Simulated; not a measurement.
# CH4, r2SCAN: a self-consistent calculation at fixed positions

Program: an electronic-structure code (development build), plane waves with its own PAW datasets. The system is an isolated atom, molecule or cluster in a periodic box.

## Input

Lengths are in Å, energies in eV and positions fractional. Keys for the starting density, mixing and convergence are left out.

```yaml
crystal:
  lattice:
    - [9.017931, 0.0, 0.0]
    - [0.0, 9.057079, 0.0]
    - [0.0, 0.0, 9.158944]
  atoms:
    - { symbol: C, position: [0.531468529, 0.473871709, 0.506993493] }
    - { symbol: H, position: [0.541010607, 0.414804484, 0.410191049] }
    - { symbol: H, position: [0.583394809, 0.426107467, 0.589808951] }
    - { symbol: H, position: [0.416605191, 0.487135603, 0.52892308] }
    - { symbol: H, position: [0.575525461, 0.585195516, 0.48269691] }
kpoints:
  mp_grid: { grid: [1, 1, 1], shift: [0.0, 0.0, 0.0] }
magnetization:
  spin_polarized: false
scf:
  occupations: { method: gaussian, width: 0.0175 }
  lower_state_search: "off"
hamiltonian:
  pseudopotentials: { kind: paw }
  xc: r2scan
basis:
  ecutwfc: 500
```

## Result

- Free energy: -316.4312 eV per cell, -63.2862 eV per atom (its zero depends on the PAW datasets)
- Energy extrapolated to zero smearing: -316.4312 eV per cell
- Valence electrons: 8
- k-points at the start of the run: 1
- Spin: not polarised

Electrons near each atom are the smooth valence density's integral over a sphere (radii in Å: C 1.06, H 0.66). The spheres may overlap, only waves up to 11 Å⁻¹ are summed, and the values aren't ionic charges.

| Atom | Electrons |
|---|---|
| C 1 | 4.79 |
| H 2 | 0.94 |
| H 3 | 1.01 |
| H 4 | 0.91 |
| H 5 | 0.86 |

Long-wave Fourier components of the smooth valence density, as its integral over the cell times exp(-iG·r), in electrons:

| h k l | d, Å | Re | Im |
|---|---|---|---|
| 0 0 1 | 9.159 | -7.29 | 0.24 |
| 0 1 0 | 9.057 | -7.18 | -1.12 |
| 1 0 0 | 9.018 | -7.13 | 1.42 |
| 0 1 1 | 6.440 | 6.62 | 0.69 |
| 0 1 -1 | 6.440 | 6.52 | 1.19 |
| 1 0 1 | 6.426 | 6.49 | -1.43 |
| 1 0 -1 | 6.426 | 6.53 | -1.09 |
| 1 1 0 | 6.390 | 6.60 | -0.19 |
| 1 -1 0 | 6.390 | 6.23 | -2.23 |
| 1 1 1 | 5.241 | -6.02 | 0.45 |
| 1 1 -1 | 5.241 | -6.00 | -0.03 |
| 1 -1 1 | 5.241 | -5.69 | 2.07 |
| 1 -1 -1 | 5.241 | -5.78 | 1.81 |
| 0 0 2 | 4.580 | 5.55 | -0.40 |

This state isn't known to be the ground state.
